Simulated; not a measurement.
# C8H8, a composed functional: a self-consistent calculation at fixed positions

Program: an electronic-structure code (development build), plane waves with its own PAW datasets. The cell is a slab in vacuum. It was generated, and needn't be a real material.

## Input

Lengths are in Å, energies in eV and positions fractional. Keys for the starting density, mixing and convergence are left out.

```yaml
crystal:
  lattice:
    - [6.212885, 0.0, 0.0]
    - [0.170793, 6.21992, 0.0]
    - [0.0, 0.0, 22.74443391]
  atoms:
    - { symbol: C, position: [0.084717, 0.069889, 0.62628219] }
    - { symbol: C, position: [0.946779, 0.567249, 0.45642981] }
    - { symbol: C, position: [0.446221, 0.938288, 0.49064552] }
    - { symbol: C, position: [0.582902, 0.438611, 0.59673215] }
    - { symbol: C, position: [0.975761, 0.931266, 0.5955432] }
    - { symbol: C, position: [0.075585, 0.448206, 0.48932015] }
    - { symbol: C, position: [0.577051, 0.053545, 0.45814792] }
    - { symbol: C, position: [0.469587, 0.572411, 0.6204962] }
    - { symbol: H, position: [0.149166, 0.159433, 0.37371781] }
    - { symbol: H, position: [0.854763, 0.654302, 0.4316306] }
    - { symbol: H, position: [0.344739, 0.843823, 0.51361501] }
    - { symbol: H, position: [0.670404, 0.345568, 0.56395509] }
    - { symbol: H, position: [0.866107, 0.841066, 0.56221797] }
    - { symbol: H, position: [0.142919, 0.357321, 0.50902128] }
    - { symbol: H, position: [0.666948, 0.143133, 0.42528321] }
    - { symbol: H, position: [0.344408, 0.655494, 0.37375915] }
kpoints:
  mp_grid: { grid: [3, 3, 1], shift: [0.5, 0.5, 0.0] }
magnetization:
  spin_polarized: false
scf:
  occupations: { method: gaussian, width: 0.0155 }
  lower_state_search: "off"
hamiltonian:
  pseudopotentials: { kind: paw }
  xc: { exchange: r2scan, correlation: pbe }
efield:
  axis: 3
  dipole_correction: true
basis:
  ecutwfc: 500
```

## Result

- Free energy: -2113.1466 eV per cell, -132.0717 eV per atom (its zero depends on the PAW datasets)
- Energy extrapolated to zero smearing: -2113.1453 eV per cell
- Valence electrons: 40
- k-points at the start of the run: 5
- Spin: not polarised

Electrons near each atom are the smooth valence density's integral over a sphere (radii in Å: C 1.06, H 0.66). The spheres may overlap, only waves up to 11 Å⁻¹ are summed, and the values aren't ionic charges.

| Atom | Electrons |
|---|---|
| C 1 | 3.77 |
| C 2 | 4.33 |
| C 3 | 4.22 |
| C 4 | 4.47 |
| C 5 | 4.08 |
| C 6 | 4.46 |
| C 7 | 4.16 |
| C 8 | 4.05 |
| H 9 | 0.40 |
| H 10 | 1.01 |
| H 11 | 0.92 |
| H 12 | 0.84 |
| H 13 | 0.72 |
| H 14 | 1.25 |
| H 15 | 0.81 |
| H 16 | 0.40 |

Long-wave Fourier components of the smooth valence density, as the integral over the cell of the density times exp(-iG·r), in electrons:

| h k l | d, Å | Re | Im |
|---|---|---|---|
| 0 0 1 | 22.744 | -34.6 | 6.19 |
| 0 0 2 | 11.372 | 21.3 | -8.29 |
| 0 0 3 | 7.582 | -6.87 | 4.78 |
| 0 1 0 | 6.220 | -0.12 | 0.71 |
| 1 0 0 | 6.210 | 0.27 | -0.37 |
| 0 1 1 | 6.000 | 0.24 | -0.73 |
| 0 1 -1 | 6.000 | 0.13 | -0.71 |
| 1 0 1 | 5.991 | -0.13 | -0.20 |
| 1 0 -1 | 5.991 | -0.29 | 0.06 |
| 0 0 4 | 5.686 | -2.52 | 2.51 |
| 0 1 2 | 5.457 | -0.29 | 0.85 |
| 0 1 -2 | 5.457 | -0.25 | 0.58 |
| 1 0 2 | 5.451 | -0.08 | 1.18 |
| 1 0 -2 | 5.451 | 0.25 | 0.55 |

This state isn't known to be the ground state.
